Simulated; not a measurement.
# PdP2K2, a composed functional: a self-consistent calculation at fixed positions

Program: an electronic-structure code (development build), plane waves with its own PAW datasets. The cell is a crystal's, with a point defect. It was generated, and needn't be a real material.

## Input

Lengths are in Å, energies in eV and positions fractional. Keys for the starting density, mixing and convergence are left out.

```yaml
crystal:
  lattice:
    - [4.059954, 0.058517, -0.068682]
    - [0.058517, 4.039962, -0.095173]
    - [-0.128075, -0.177474, 7.738045]
  atoms:
    - { symbol: Pd, position: [0.989583, 0.011683, 0.999314] }
    - { symbol: P, position: [0.993239, 0.484121, 0.173992] }
    - { symbol: P, position: [0.511063, 0.025395, 0.817386] }
    - { symbol: K, position: [0.98572, 0.495621, 0.641319] }
    - { symbol: K, position: [0.497228, 0.002693, 0.344526] }
kpoints:
  mp_grid: { grid: [5, 5, 3], shift: [0.0, 0.5, 0.5] }
magnetization:
  spin_polarized: false
scf:
  occupations: { method: fermi_dirac, width: 0.0522 }
  lower_state_search: "off"
hamiltonian:
  pseudopotentials: { kind: paw }
  xc: { exchange: { rpw86: 0.58, b88: 0.42 }, correlation: pbe }
basis:
  ecutwfc: 420
```

## Result

- Free energy: -11635.5722 eV per cell, -2327.1144 eV per atom (its zero depends on the PAW datasets)
- Energy extrapolated to zero smearing: -11635.5497 eV per cell
- Valence electrons: 46
- k-points at the start of the run: 38
- Spin: not polarised

Electrons near each atom are the smooth valence density's integral over a sphere (radii in Å: Pd 1.40, P 1.39, K 1.40). The spheres may overlap, only waves up to 11 Å⁻¹ are summed, and the values aren't ionic charges.

| Atom | Electrons |
|---|---|
| Pd 1 | 17.34 |
| P 2 | 4.41 |
| P 3 | 4.34 |
| K 4 | 7.90 |
| K 5 | 7.91 |

Long-wave Fourier components of the smooth valence density, as its integral over the cell times exp(-iG·r), in electrons:

| h k l | d, Å | Re | Im |
|---|---|---|---|
| 0 0 1 | 7.729 | 11.1 | -0.24 |
| 1 0 0 | 4.057 | 13.8 | 1.70 |
| 0 1 0 | 4.035 | 13.8 | -2.07 |
| 0 0 2 | 3.864 | 6.45 | -0.40 |
| 0 1 -1 | 3.646 | 13.3 | 3.76 |
| 1 0 -1 | 3.641 | 13.4 | -4.16 |
| 1 0 1 | 3.545 | 12.1 | 5.57 |
| 0 1 1 | 3.512 | 13.3 | -5.90 |
| 1 1 0 | 2.902 | -1.68 | -0.54 |
| 0 1 -2 | 2.857 | 10.1 | -12.1 |
| 1 0 -2 | 2.845 | 11.5 | 11.9 |
| 1 -1 0 | 2.822 | -1.61 | 1.07 |
| 1 1 -1 | 2.768 | 15.4 | -0.03 |
| 1 0 2 | 2.754 | 12.1 | -10.3 |

This state isn't known to be the ground state.
